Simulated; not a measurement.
# Pd4Sb4S4, PBE: a self-consistent calculation at fixed positions

Program: an electronic-structure code (development build), plane waves with its own PAW datasets. The cell is a known structure type with other elements put in, then strained and with its atoms displaced. It was generated, and needn't be a real material.

## Input

Lengths are in Å, energies in eV and positions fractional. Keys for the starting density, mixing and convergence are left out.

```yaml
crystal:
  lattice:
    - [6.338026, 0.078307, 0.150259]
    - [0.078307, 6.453507, 0.034814]
    - [0.150259, 0.034814, 5.944698]
  atoms:
    - { symbol: Pd, position: [0.257645, 0.745312, 0.249289] }
    - { symbol: Pd, position: [0.242163, 0.248122, 0.75411] }
    - { symbol: Pd, position: [0.749562, 0.764041, 0.757703] }
    - { symbol: Pd, position: [0.744687, 0.255187, 0.26207] }
    - { symbol: Sb, position: [0.131098, 0.117922, 0.128967] }
    - { symbol: Sb, position: [0.380579, 0.875943, 0.627406] }
    - { symbol: Sb, position: [0.632726, 0.373333, 0.872327] }
    - { symbol: Sb, position: [0.88361, 0.623813, 0.37432] }
    - { symbol: S, position: [0.621551, 0.86052, 0.145107] }
    - { symbol: S, position: [0.870573, 0.143221, 0.628129] }
    - { symbol: S, position: [0.135755, 0.630002, 0.873282] }
    - { symbol: S, position: [0.374577, 0.369611, 0.360107] }
kpoints:
  mp_grid: { grid: [3, 3, 3], shift: [0.0, 0.5, 0.5] }
magnetization:
  spin_polarized: false
scf:
  occupations: { method: fermi_dirac }
  lower_state_search: "off"
hamiltonian:
  pseudopotentials: { kind: paw }
  xc: pbe
basis:
  ecutwfc: 420
```

## Result

- Free energy: -57441.6248 eV per cell, -4786.8021 eV per atom (its zero depends on the PAW datasets)
- Energy extrapolated to zero smearing: -57441.5532 eV per cell
- Valence electrons: 156
- k-points at the start of the run: 14
- Spin: not polarised

Electrons near each atom are the smooth valence density's integral over a sphere (radii in Å: Pd 1.40, Sb 1.40, S 1.32). The spheres may overlap, only waves up to 11 Å⁻¹ are summed, and the values aren't ionic charges.

| Atom | Electrons |
|---|---|
| Pd 1 | 17.48 |
| Pd 2 | 17.43 |
| Pd 3 | 17.40 |
| Pd 4 | 17.44 |
| Sb 5 | 13.12 |
| Sb 6 | 13.10 |
| Sb 7 | 13.08 |
| Sb 8 | 13.09 |
| S 9 | 5.28 |
| S 10 | 5.32 |
| S 11 | 5.25 |
| S 12 | 5.27 |

Long-wave Fourier components of the smooth valence density, as its integral over the cell times exp(-iG·r), in electrons:

| h k l | d, Å | Re | Im |
|---|---|---|---|
| 0 1 0 | 6.452 | 0.56 | 0.06 |
| 1 0 0 | 6.331 | -0.71 | -0.27 |
| 0 0 1 | 5.939 | -0.24 | -0.55 |
| 1 1 0 | 4.574 | -0.06 | -15.3 |
| 1 -1 0 | 4.465 | -1.68 | -13.1 |
| 1 0 1 | 4.441 | -1.24 | -14.0 |
| 0 1 1 | 4.392 | 0.74 | -10.5 |
| 0 1 -1 | 4.347 | -0.58 | -14.5 |
| 1 0 -1 | 4.230 | 0.93 | 11.2 |
| 1 1 1 | 3.701 | 8.61 | -33.9 |
| 1 -1 1 | 3.617 | 9.68 | 31.9 |
| 1 1 -1 | 3.552 | 8.29 | 32.6 |
| 1 -1 -1 | 3.523 | 13.9 | -32.9 |
| 0 2 0 | 3.226 | -49.6 | 1.98 |

This state isn't known to be the ground state.
